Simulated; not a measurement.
# HSiGaCa, r2SCAN: a self-consistent calculation at fixed positions

Program: an electronic-structure code (development build), plane waves with its own PAW datasets. The cell is a slab in vacuum. It was generated, and needn't be a real material.

## Input

Lengths are in Å, energies in eV and positions fractional. Keys for the starting density, mixing and convergence are left out.

```yaml
crystal:
  lattice:
    - [4.159233, 0.0, 0.0]
    - [-1.976112, 3.47439, 0.0]
    - [0.0, 0.0, 19.71956032]
  atoms:
    - { symbol: H, position: [0.619761, 0.330057, 0.54829154] }
    - { symbol: Si, position: [0.346467, 0.698621, 0.43104409] }
    - { symbol: Ga, position: [0.59191, 0.315916, 0.46351516] }
    - { symbol: Ca, position: [0.957141, 0.986295, 0.56895591] }
kpoints:
  mp_grid: { grid: [5, 5, 1], shift: [0.0, 0.5, 0.0] }
magnetization:
  spin_polarized: false
scf:
  occupations: { method: fermi_dirac, width: 0.0497 }
  lower_state_search: "off"
hamiltonian:
  pseudopotentials: { kind: paw }
  xc: r2scan
efield:
  axis: 3
  dipole_correction: true
  amplitude: -0.058
basis:
  ecutwfc: 500
```

## Result

- Free energy: -6266.0007 eV per cell, -1566.5002 eV per atom (its zero depends on the PAW datasets)
- Energy extrapolated to zero smearing: -6265.9927 eV per cell
- Valence electrons: 28
- k-points at the start of the run: 13
- Spin: not polarised

Electrons near each atom are the smooth valence density's integral over a sphere (radii in Å: H 0.66, Si 1.40, Ga 1.40, Ca 1.40). The spheres may overlap, only waves up to 11 Å⁻¹ are summed, and the values aren't ionic charges.

| Atom | Electrons |
|---|---|
| H 1 | 0.68 |
| Si 2 | 3.23 |
| Ga 3 | 12.40 |
| Ca 4 | 8.38 |

Long-wave Fourier components of the smooth valence density, as its integral over the cell times exp(-iG·r), in electrons:

| h k l | d, Å | Re | Im |
|---|---|---|---|
| 0 0 1 | 19.720 | -25.9 | -0.20 |
| 0 0 2 | 9.860 | 20.3 | 0.72 |
| 0 0 3 | 6.573 | -13.0 | -1.63 |
| 0 0 4 | 4.930 | 5.65 | 2.88 |
| 0 0 5 | 3.944 | 0.38 | -4.42 |
| 1 0 0 | 3.615 | -3.80 | 6.33 |
| 1 0 1 | 3.556 | 3.77 | -1.53 |
| 1 0 -1 | 3.556 | 4.21 | -10.7 |
| 1 -1 0 | 3.522 | 3.37 | -8.10 |
| 0 1 0 | 3.474 | 1.33 | -7.67 |
| 1 -1 1 | 3.467 | -4.83 | 11.2 |
| 1 -1 -1 | 3.467 | -1.05 | 4.80 |
| 0 1 1 | 3.422 | -2.36 | 11.0 |
| 0 1 -1 | 3.422 | 0.49 | 4.07 |

This state isn't known to be the ground state.
